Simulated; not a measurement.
# ZrBi, a composed functional: a self-consistent calculation at fixed positions

Program: an electronic-structure code (development build), plane waves with its own PAW datasets. The cell is a known structure type with other elements put in, then strained and with its atoms displaced. It was generated, and needn't be a real material.

## Input

Lengths are in Å, energies in eV and positions fractional. Keys for the starting density, mixing and convergence are left out.

```yaml
crystal:
  lattice:
    - [0.019257, 2.803577, 2.756072]
    - [2.74886, 0.02876, 2.746568]
    - [2.748551, 2.793764, 0.029069]
  atoms:
    - { symbol: Zr, position: [0.012932, 0.998645, 0.999424] }
    - { symbol: Bi, position: [0.487897, 0.496732, 0.513983] }
kpoints:
  mp_grid: { grid: [6, 6, 6], shift: [0.5, 0.0, 0.0] }
magnetization:
  spin_polarized: false
scf:
  occupations: { method: fermi_dirac, width: 0.0302 }
  lower_state_search: "off"
hamiltonian:
  pseudopotentials: { kind: paw }
  xc: { exchange: r2scan, correlation: pbesol }
basis:
  ecutwfc: 500
```

## Result

- Free energy: -16627.2685 eV per cell, -8313.6342 eV per atom (its zero depends on the PAW datasets)
- Energy extrapolated to zero smearing: -16627.2676 eV per cell
- Valence electrons: 27
- k-points at the start of the run: 108
- Spin: not polarised

Electrons near each atom are the smooth valence density's integral over a sphere (radii in Å: Zr 1.40, Bi 1.40). The spheres may overlap, only waves up to 11 Å⁻¹ are summed, and the values aren't ionic charges.

| Atom | Electrons |
|---|---|
| Zr 1 | 10.36 |
| Bi 2 | 13.49 |

Long-wave Fourier components of the smooth valence density, as its integral over the cell times exp(-iG·r), in electrons:

| h k l | d, Å | Re | Im |
|---|---|---|---|
| 1 1 1 | 3.209 | -2.15 | -0.52 |
| 1 0 0 | 3.179 | -2.12 | -1.16 |
| 0 1 0 | 3.165 | -2.11 | -0.12 |
| 0 0 1 | 3.164 | -2.08 | 0.77 |
| 1 0 1 | 2.784 | 12.7 | -0.51 |
| 0 1 1 | 2.739 | 12.4 | -0.41 |
| 1 1 0 | 2.736 | 12.3 | 0.29 |
| 2 1 1 | 1.965 | 7.16 | -0.09 |
| 1 1 2 | 1.959 | 7.15 | -0.53 |
| 1 -1 0 | 1.946 | 7.05 | -0.03 |
| 1 2 1 | 1.943 | 7.02 | -0.06 |
| 0 1 -1 | 1.938 | 6.99 | 0.46 |
| 1 0 -1 | 1.929 | 6.86 | 0.42 |
| 2 1 2 | 1.684 | -0.84 | -0.30 |

This state isn't known to be the ground state.
